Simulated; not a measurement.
# ThGe, r2SCAN: a self-consistent calculation at fixed positions

Program: an electronic-structure code (development build), plane waves with its own PAW datasets. The cell matches entry 1539175 of the Crystallography Open Database, at 1.060 times its volume per atom.

## Input

Lengths are in Å, energies in eV and positions fractional. Keys for the starting density, mixing and convergence are left out.

```yaml
crystal:
  lattice:
    - [0.0, 3.075734, 3.075734]
    - [3.075734, 0.0, 3.075734]
    - [3.075734, 3.075734, 0.0]
  atoms:
    - { symbol: Th, position: [0.0, 0.0, 0.0] }
    - { symbol: Ge, position: [0.5, 0.5, 0.5] }
kpoints:
  mp_grid: { grid: [5, 5, 5], shift: [0.0, 0.0, 0.0] }
magnetization:
  spin_polarized: false
scf:
  occupations: { method: fermi_dirac }
  lower_state_search: "off"
hamiltonian:
  pseudopotentials: { kind: paw }
  xc: r2scan
basis:
  ecutwfc: 500
```

## Result

- Free energy: -17549.2506 eV per cell, -8774.6253 eV per atom (its zero depends on the PAW datasets)
- Energy extrapolated to zero smearing: -17549.2355 eV per cell
- Valence electrons: 26
- k-points at the start of the run: 10
- Spin: not polarised

Electrons near each atom are the smooth valence density's integral over a sphere (radii in Å: Th 1.40, Ge 1.40). The spheres may overlap, only waves up to 11 Å⁻¹ are summed, and the values aren't ionic charges.

| Atom | Electrons |
|---|---|
| Th 1 | 8.34 |
| Ge 2 | 13.12 |

Long-wave Fourier components of the smooth valence density, as its integral over the cell times exp(-iG·r), in electrons:

| h k l | d, Å | Re | Im |
|---|---|---|---|
| 0 0 1 | 3.552 | -5.64 | 0.00 |
| 0 1 0 | 3.552 | -5.64 | 0.00 |
| 1 0 0 | 3.552 | -5.64 | 0.00 |
| 1 1 1 | 3.552 | -5.64 | 0.00 |
| 0 1 1 | 3.076 | 13.8 | 0.00 |
| 1 0 1 | 3.076 | 13.8 | 0.00 |
| 1 1 0 | 3.076 | 13.8 | 0.00 |
| 0 1 -1 | 2.175 | 9.27 | 0.00 |
| 1 0 -1 | 2.175 | 9.27 | 0.00 |
| 1 1 2 | 2.175 | 9.27 | 0.00 |
| 1 2 1 | 2.175 | 9.27 | 0.00 |
| 1 -1 0 | 2.175 | 9.27 | 0.00 |
| 2 1 1 | 2.175 | 9.27 | 0.00 |
| 0 1 2 | 1.855 | -6.08 | 0.00 |

This state isn't known to be the ground state.
